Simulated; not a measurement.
# Li2SbAu, r2SCAN: a self-consistent calculation at fixed positions

Program: an electronic-structure code (development build), plane waves with its own PAW datasets. The cell is a known structure type with other elements put in, at an estimated volume, with no exact symmetry. It was generated, and needn't be a real material.

## Input

Lengths are in Å, energies in eV and positions fractional. Keys for the starting density, mixing and convergence are left out.

```yaml
crystal:
  lattice:
    - [-0.0636293, 3.30006462, 3.3120677]
    - [3.25033122, 0.00342931, 3.24501008]
    - [3.32122907, 3.30390485, -0.06746953]
  atoms:
    - { symbol: Li, position: [0.21686, 0.265191, 0.248258] }
    - { symbol: Li, position: [0.493367, 0.454689, 0.499708] }
    - { symbol: Sb, position: [0.055454, 0.985755, 0.954653] }
    - { symbol: Au, position: [0.746378, 0.737873, 0.731995] }
kpoints:
  mp_grid: { grid: [5, 5, 5], shift: [0.0, 0.0, 0.0] }
magnetization:
  spin_polarized: false
scf:
  occupations: { method: fermi_dirac }
  lower_state_search: "off"
hamiltonian:
  pseudopotentials: { kind: paw }
  xc: r2scan
basis:
  ecutwfc: 500
```

## Result

- Free energy: -20075.0293 eV per cell, -5018.7573 eV per atom (its zero depends on the PAW datasets)
- Energy extrapolated to zero smearing: -20075.0235 eV per cell
- Valence electrons: 40
- k-points at the start of the run: 63
- Spin: not polarised

Electrons near each atom are the smooth valence density's integral over a sphere (radii in Å: Li 1.40, Sb 1.40, Au 1.40). The spheres may overlap, only waves up to 11 Å⁻¹ are summed, and the values aren't ionic charges.

| Atom | Electrons |
|---|---|
| Li 1 | 2.67 |
| Li 2 | 2.63 |
| Sb 3 | 13.21 |
| Au 4 | 17.89 |

Long-wave Fourier components of the smooth valence density, as the integral over the cell of the density times exp(-iG·r), in electrons:

| h k l | d, Å | Re | Im |
|---|---|---|---|
| 0 0 1 | 3.876 | 6.58 | 15.0 |
| 1 0 0 | 3.870 | 8.09 | 8.33 |
| 1 1 1 | 3.773 | 11.2 | -12.0 |
| 0 1 0 | 3.767 | 7.23 | 12.2 |
| 0 1 1 | 3.316 | -3.62 | 1.86 |
| 1 1 0 | 3.310 | -3.46 | -3.32 |
| 1 0 1 | 3.300 | -2.95 | -2.71 |
| 1 0 -1 | 2.392 | 18.1 | -4.60 |
| 1 1 2 | 2.342 | 18.1 | 5.69 |
| 0 1 -1 | 2.337 | 18.8 | -1.37 |
| 2 1 1 | 2.337 | 18.3 | 1.03 |
| 1 -1 0 | 2.337 | 18.3 | -3.29 |
| 1 2 1 | 2.296 | 17.9 | 4.21 |
| 0 1 2 | 2.022 | 5.44 | -2.14 |

This state isn't known to be the ground state.
